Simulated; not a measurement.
# MnBi2Te4, a composed functional: a self-consistent calculation at fixed positions

Program: an electronic-structure code (development build), plane waves with its own PAW datasets. The cell is strained, with displaced atoms. It was generated, and needn't be a real material.

## Input

Lengths are in Å, energies in eV and positions fractional. Keys for the starting density, mixing and convergence are left out.

```yaml
crystal:
  lattice:
    - [2.213577, 3.788406, -0.024984]
    - [-2.147929, 3.750504, -0.011025]
    - [-0.06581, -2.578389, 13.459279]
  atoms:
    - { symbol: Mn, position: [0.021716, 0.964805, 0.999096] }
    - { symbol: Bi, position: [0.426322, 0.495124, 0.280958] }
    - { symbol: Bi, position: [0.536166, 0.603762, 0.717575] }
    - { symbol: Te, position: [0.142458, 0.147865, 0.401878] }
    - { symbol: Te, position: [0.837414, 0.872124, 0.601148] }
    - { symbol: Te, position: [0.325766, 0.295638, 0.888498] }
    - { symbol: Te, position: [0.733663, 0.69873, 0.126249] }
kpoints:
  mp_grid: { grid: [5, 5, 2], shift: [0.0, 0.5, 0.0] }
magnetization:
  spin_polarized: false
scf:
  occupations: { method: fermi_dirac }
  lower_state_search: "off"
hamiltonian:
  pseudopotentials: { kind: paw }
  xc: { exchange: r2scan, correlation: pbesol }
basis:
  ecutwfc: 500
```

## Result

- Free energy: -56775.5382 eV per cell, -8110.7912 eV per atom (its zero depends on the PAW datasets)
- Energy extrapolated to zero smearing: -56775.4193 eV per cell
- Valence electrons: 109
- k-points at the start of the run: 26
- Spin: not polarised

Electrons near each atom are the smooth valence density's integral over a sphere (radii in Å: Mn 1.40, Bi 1.40, Te 1.40). The spheres may overlap, only waves up to 11 Å⁻¹ are summed, and the values aren't ionic charges.

| Atom | Electrons |
|---|---|
| Mn 1 | 13.89 |
| Bi 2 | 12.68 |
| Bi 3 | 12.67 |
| Te 4 | 14.14 |
| Te 5 | 14.12 |
| Te 6 | 14.10 |
| Te 7 | 14.10 |

Long-wave Fourier components of the smooth valence density, as its integral over the cell times exp(-iG·r), in electrons:

| h k l | d, Å | Re | Im |
|---|---|---|---|
| 0 0 1 | 13.447 | 6.63 | -0.77 |
| 0 0 2 | 6.723 | 1.19 | -0.38 |
| 0 0 3 | 4.482 | 16.8 | 2.27 |
| 1 0 0 | 3.783 | 0.13 | -1.70 |
| 1 1 -1 | 3.756 | 9.15 | 4.59 |
| 1 0 -1 | 3.745 | 2.70 | 2.19 |
| 0 1 0 | 3.731 | 1.91 | 6.94 |
| 1 1 0 | 3.698 | 2.36 | 1.28 |
| 0 1 -1 | 3.683 | -0.24 | -1.65 |
| 1 0 1 | 3.547 | -2.46 | -5.06 |
| 1 1 -2 | 3.542 | -7.86 | 1.30 |
| 0 1 1 | 3.513 | -3.05 | 4.55 |
| 1 0 -2 | 3.454 | -8.82 | 0.67 |
| 1 1 1 | 3.402 | -8.48 | 3.96 |

This state isn't known to be the ground state.
